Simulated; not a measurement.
# H2LaRb, revPBE: a self-consistent calculation at fixed positions

Program: an electronic-structure code (development build), plane waves with its own PAW datasets. The cell is a known structure type with other elements put in, at an estimated volume. It was generated, and needn't be a real material.

## Input

Lengths are in Å, energies in eV and positions fractional. Keys for the starting density, mixing and convergence are left out.

```yaml
crystal:
  lattice:
    - [3.966287, 0.0, 0.0]
    - [-1.983144, 3.434907, 0.0]
    - [0.0, -2.289935, 7.073969]
  atoms:
    - { symbol: H, position: [0.2351, 0.4702, 0.7053] }
    - { symbol: H, position: [0.7649, 0.5298, 0.2947] }
    - { symbol: La, position: [0.5, 0.0, 0.5] }
    - { symbol: Rb, position: [0.0, 0.0, 0.0] }
kpoints:
  mp_grid: { grid: [5, 6, 3], shift: [0.0, 0.5, 0.0] }
magnetization:
  spin_polarized: false
scf:
  occupations: { method: fermi_dirac }
  lower_state_search: "off"
hamiltonian:
  pseudopotentials: { kind: paw }
  xc: revpbe
basis:
  ecutwfc: 420
```

## Result

- Free energy: -9561.5264 eV per cell, -2390.3816 eV per atom (its zero depends on the PAW datasets)
- Energy extrapolated to zero smearing: -9561.4895 eV per cell
- Valence electrons: 22
- k-points at the start of the run: 45
- Spin: not polarised

Electrons near each atom are the smooth valence density's integral over a sphere (radii in Å: H 0.66, La 1.40, Rb 1.40). The spheres may overlap, only waves up to 11 Å⁻¹ are summed, and the values aren't ionic charges.

| Atom | Electrons |
|---|---|
| H 1 | 0.60 |
| H 2 | 0.60 |
| La 3 | 8.16 |
| Rb 4 | 7.48 |

Long-wave Fourier components of the smooth valence density, as its integral over the cell times exp(-iG·r), in electrons:

| h k l | d, Å | Re | Im |
|---|---|---|---|
| 0 0 1 | 7.074 | -2.00 | 0.00 |
| 0 0 2 | 3.537 | 8.68 | 0.00 |
| 0 1 -1 | 3.391 | 0.29 | 0.00 |
| 1 0 0 | 3.391 | 0.29 | 0.00 |
| 1 -1 0 | 3.391 | 0.29 | 0.00 |
| 0 1 0 | 3.268 | 7.50 | 0.00 |
| 1 0 -1 | 3.268 | 7.50 | 0.00 |
| 1 -1 1 | 3.268 | 7.50 | 0.00 |
| 0 1 -2 | 2.883 | 9.06 | 0.00 |
| 1 0 1 | 2.883 | 9.05 | 0.00 |
| 1 -1 -1 | 2.883 | 9.06 | 0.00 |
| 0 1 1 | 2.670 | 0.82 | 0.00 |
| 1 0 -2 | 2.670 | 0.82 | 0.00 |
| 1 -1 2 | 2.670 | 0.82 | 0.00 |

This state isn't known to be the ground state.
